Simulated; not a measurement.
# Sn2Hg2S8Li4, PBE: a self-consistent calculation at fixed positions

Program: an electronic-structure code (development build), plane waves with its own PAW datasets. The cell is a known structure type with other elements put in, then strained and with its atoms displaced. It was generated, and needn't be a real material.

## Input

Lengths are in Å, energies in eV and positions fractional. Keys for the starting density, mixing and convergence are left out.

```yaml
crystal:
  lattice:
    - [7.700245, -0.056538, -0.139717]
    - [-0.049523, 6.893213, 0.103978]
    - [-0.113955, 0.096818, 6.32325]
  atoms:
    - { symbol: Sn, position: [0.495237, 0.171809, 0.806551] }
    - { symbol: Sn, position: [0.001444, 0.827199, 0.305396] }
    - { symbol: Hg, position: [0.504864, 0.84127, 0.293161] }
    - { symbol: Hg, position: [0.998097, 0.155085, 0.799509] }
    - { symbol: S, position: [0.500507, 0.179513, 0.172651] }
    - { symbol: S, position: [0.003332, 0.812052, 0.672615] }
    - { symbol: S, position: [0.501039, 0.844062, 0.694836] }
    - { symbol: S, position: [0.995508, 0.150689, 0.200513] }
    - { symbol: S, position: [0.256952, 0.335445, 0.680139] }
    - { symbol: S, position: [0.234123, 0.662702, 0.184836] }
    - { symbol: S, position: [0.740665, 0.340321, 0.687056] }
    - { symbol: S, position: [0.761626, 0.66688, 0.191037] }
    - { symbol: Li, position: [0.244434, 0.334136, 0.301493] }
    - { symbol: Li, position: [0.253749, 0.671289, 0.807429] }
    - { symbol: Li, position: [0.753536, 0.328785, 0.311781] }
    - { symbol: Li, position: [0.745188, 0.663733, 0.805402] }
kpoints:
  mp_grid: { grid: [3, 3, 3], shift: [0.0, 0.5, 0.0] }
magnetization:
  spin_polarized: false
scf:
  occupations: { method: fermi_dirac }
  lower_state_search: "off"
hamiltonian:
  pseudopotentials: { kind: paw }
  xc: pbe
basis:
  ecutwfc: 420
```

## Result

- Free energy: -47721.1136 eV per cell, -2982.5696 eV per atom (its zero depends on the PAW datasets)
- Energy extrapolated to zero smearing: -47721.1136 eV per cell
- Valence electrons: 128
- k-points at the start of the run: 14
- Spin: not polarised

Electrons near each atom are the smooth valence density's integral over a sphere (radii in Å: Sn 1.40, Hg 1.40, S 1.32, Li 1.40). The spheres may overlap, only waves up to 11 Å⁻¹ are summed, and the values aren't ionic charges.

| Atom | Electrons |
|---|---|
| Sn 1 | 12.59 |
| Sn 2 | 12.69 |
| Hg 3 | 18.71 |
| Hg 4 | 18.69 |
| S 5 | 5.50 |
| S 6 | 5.47 |
| S 7 | 5.42 |
| S 8 | 5.47 |
| S 9 | 5.49 |
| S 10 | 5.48 |
| S 11 | 5.47 |
| S 12 | 5.53 |
| Li 13 | 2.98 |
| Li 14 | 3.02 |
| Li 15 | 2.99 |
| Li 16 | 2.99 |

Long-wave Fourier components of the smooth valence density, as its integral over the cell times exp(-iG·r), in electrons:

| h k l | d, Å | Re | Im |
|---|---|---|---|
| 1 0 0 | 7.696 | 0.41 | 0.40 |
| 0 1 0 | 6.890 | 25.7 | 0.57 |
| 0 0 1 | 6.318 | 0.32 | -0.37 |
| 1 -1 0 | 5.169 | 0.34 | 6.68 |
| 1 1 0 | 5.099 | -0.33 | -6.28 |
| 1 0 -1 | 4.971 | 0.37 | -9.27 |
| 1 0 1 | 4.800 | 1.65 | 8.78 |
| 0 1 1 | 4.728 | 36.6 | -11.9 |
| 0 1 -1 | 4.589 | -34.8 | -11.4 |
| 1 -1 -1 | 4.095 | 0.34 | -5.91 |
| 1 1 -1 | 3.971 | 0.94 | -6.87 |
| 1 1 1 | 3.965 | 2.06 | 6.55 |
| 1 -1 1 | 3.912 | 1.84 | 6.32 |
| 2 0 0 | 3.848 | 40.1 | -0.57 |

This state isn't known to be the ground state.
